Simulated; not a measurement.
# Pd3S8P2, a composed functional: a self-consistent calculation at fixed positions

Program: an electronic-structure code (development build), plane waves with its own PAW datasets. The cell is strained, with displaced atoms. It was generated, and needn't be a real material.

## Input

Lengths are in Å, energies in eV and positions fractional. Keys for the starting density, mixing and convergence are left out.

```yaml
crystal:
  lattice:
    - [6.888714, -0.16169, -0.104873]
    - [-3.584385, 6.195286, 0.079064]
    - [-0.111055, 0.032559, 7.299128]
  atoms:
    - { symbol: Pd, position: [0.479067, 0.978264, 0.006159] }
    - { symbol: Pd, position: [0.967821, 0.497133, 0.02171] }
    - { symbol: Pd, position: [0.537733, 0.530313, 0.999086] }
    - { symbol: S, position: [0.182087, 0.825676, 0.213949] }
    - { symbol: S, position: [0.203868, 0.378183, 0.195669] }
    - { symbol: S, position: [0.687993, 0.874153, 0.216919] }
    - { symbol: S, position: [0.839747, 0.180335, 0.824152] }
    - { symbol: S, position: [0.337204, 0.141954, 0.78945] }
    - { symbol: S, position: [0.836798, 0.660191, 0.844648] }
    - { symbol: P, position: [0.355584, 0.681531, 0.261575] }
    - { symbol: P, position: [0.673149, 0.327931, 0.702478] }
    - { symbol: S, position: [0.362516, 0.694049, 0.582313] }
    - { symbol: S, position: [0.655208, 0.299615, 0.393141] }
kpoints:
  mp_grid: { grid: [3, 3, 3], shift: [0.5, 0.5, 0.0] }
magnetization:
  spin_polarized: false
scf:
  occupations: { method: fermi_dirac }
  lower_state_search: "off"
hamiltonian:
  pseudopotentials: { kind: paw }
  xc: { exchange: { pbe: 0.23, rpbe: 0.77 }, correlation: lda }
basis:
  ecutwfc: 420
```

## Result

- Free energy: -30010.5971 eV per cell, -2308.5075 eV per atom (its zero depends on the PAW datasets)
- Energy extrapolated to zero smearing: -30010.5402 eV per cell
- Valence electrons: 112
- k-points at the start of the run: 14
- Spin: not polarised

Electrons near each atom are the smooth valence density's integral over a sphere (radii in Å: Pd 1.40, S 1.32, P 1.39). The spheres may overlap, only waves up to 11 Å⁻¹ are summed, and the values aren't ionic charges.

| Atom | Electrons |
|---|---|
| Pd 1 | 17.39 |
| Pd 2 | 17.47 |
| Pd 3 | 17.41 |
| S 4 | 5.61 |
| S 5 | 5.64 |
| S 6 | 5.48 |
| S 7 | 5.40 |
| S 8 | 5.37 |
| S 9 | 5.68 |
| P 10 | 5.87 |
| P 11 | 4.98 |
| S 12 | 5.13 |
| S 13 | 5.17 |

Long-wave Fourier components of the smooth valence density, as its integral over the cell times exp(-iG·r), in electrons:

| h k l | d, Å | Re | Im |
|---|---|---|---|
| 0 0 1 | 7.296 | 49.5 | -4.66 |
| 1 -1 0 | 6.117 | -22.9 | -2.75 |
| 0 1 0 | 6.109 | -17.9 | 5.31 |
| 1 0 0 | 5.881 | -21.6 | 4.99 |
| 1 -1 -1 | 4.760 | -18.0 | -6.67 |
| 0 1 1 | 4.702 | -3.22 | 6.63 |
| 0 1 -1 | 4.666 | -19.9 | 3.03 |
| 1 0 -1 | 4.629 | -0.51 | 5.63 |
| 1 -1 1 | 4.619 | -0.51 | -0.54 |
| 1 0 1 | 4.530 | -14.7 | 4.83 |
| 0 0 2 | 3.648 | 22.8 | -2.51 |
| 1 -2 0 | 3.578 | -8.87 | 0.99 |
| 2 -1 0 | 3.440 | -7.27 | -0.49 |
| 1 1 0 | 3.436 | -8.78 | -10.5 |

This state isn't known to be the ground state.
